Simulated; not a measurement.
# Ru4Ge4, PBE: a self-consistent calculation at fixed positions

Program: an electronic-structure code (development build), plane waves with its own PAW datasets. The cell is a known structure type with other elements put in, at an estimated volume. It was generated, and needn't be a real material.

## Input

Lengths are in Å, energies in eV and positions fractional. Keys for the starting density, mixing and convergence are left out.

```yaml
crystal:
  lattice:
    - [5.956625, 0.0, 0.0]
    - [0.0, 5.515849, 0.0]
    - [0.0, 0.0, 3.513906]
  atoms:
    - { symbol: Ru, position: [0.19, 0.005, 0.25], spin: 2, spin_axis: [0.38355, -0.7533, 0.53425] }
    - { symbol: Ru, position: [0.81, 0.995, 0.75], spin: 2, spin_axis: [0.67415, 0.5609, -0.48053] }
    - { symbol: Ru, position: [0.69, 0.495, 0.75], spin: 2, spin_axis: [-0.07048, 0.68895, -0.72137] }
    - { symbol: Ru, position: [0.31, 0.505, 0.25], spin: 2, spin_axis: [0.62652, 0.70543, 0.33142] }
    - { symbol: Ge, position: [0.583, 0.188, 0.25] }
    - { symbol: Ge, position: [0.417, 0.812, 0.75] }
    - { symbol: Ge, position: [0.083, 0.312, 0.75] }
    - { symbol: Ge, position: [0.917, 0.688, 0.25] }
kpoints:
  mp_grid: { grid: [3, 3, 5], shift: [0.0, 0.0, 0.5] }
magnetization:
  noncollinear: true
  spin_orbit: false
scf:
  occupations: { method: fermi_dirac }
hamiltonian:
  pseudopotentials: { kind: paw }
  xc: pbe
basis:
  ecutwfc: 420
```

## Result

- Free energy: -40695.0757 eV per cell, -5086.8845 eV per atom (its zero depends on the PAW datasets)
- Energy extrapolated to zero smearing: -40694.9358 eV per cell
- Valence electrons: 120
- k-points at the start of the run: 27
- Spin: spinor wavefunctions, with every site's spin moment under 0.01 μB

Electrons near each atom are the smooth valence density's integral over a sphere (radii in Å: Ru 1.40, Ge 1.40). The spheres may overlap, only waves up to 11 Å⁻¹ are summed, and the values aren't ionic charges.

| Atom | Electrons |
|---|---|
| Ru 1 | 15.53 |
| Ru 2 | 15.53 |
| Ru 3 | 15.53 |
| Ru 4 | 15.53 |
| Ge 5 | 13.48 |
| Ge 6 | 13.48 |
| Ge 7 | 13.48 |
| Ge 8 | 13.48 |

Long-wave Fourier components of the smooth valence density, as the integral over the cell of the density times exp(-iG·r), in electrons:

| h k l | d, Å | Re | Im |
|---|---|---|---|
| 1 1 0 | 4.047 | 2.96 | 0.00 |
| 1 -1 0 | 4.047 | 2.96 | 0.00 |
| 1 0 1 | 3.026 | -16.9 | 0.00 |
| 1 0 -1 | 3.026 | 16.9 | 0.00 |
| 2 0 0 | 2.978 | -8.74 | 0.00 |
| 0 2 0 | 2.758 | 9.42 | 0.00 |
| 1 1 1 | 2.653 | 28.4 | 0.00 |
| 1 1 -1 | 2.653 | -28.4 | 0.00 |
| 1 -1 1 | 2.653 | -28.4 | 0.00 |
| 1 -1 -1 | 2.653 | 28.4 | 0.00 |
| 2 1 0 | 2.621 | -29.0 | 0.00 |
| 2 -1 0 | 2.621 | 29.0 | 0.00 |
| 1 2 0 | 2.503 | 10.3 | 0.00 |
| 1 -2 0 | 2.503 | -10.3 | 0.00 |

This state isn't known to be the ground state.
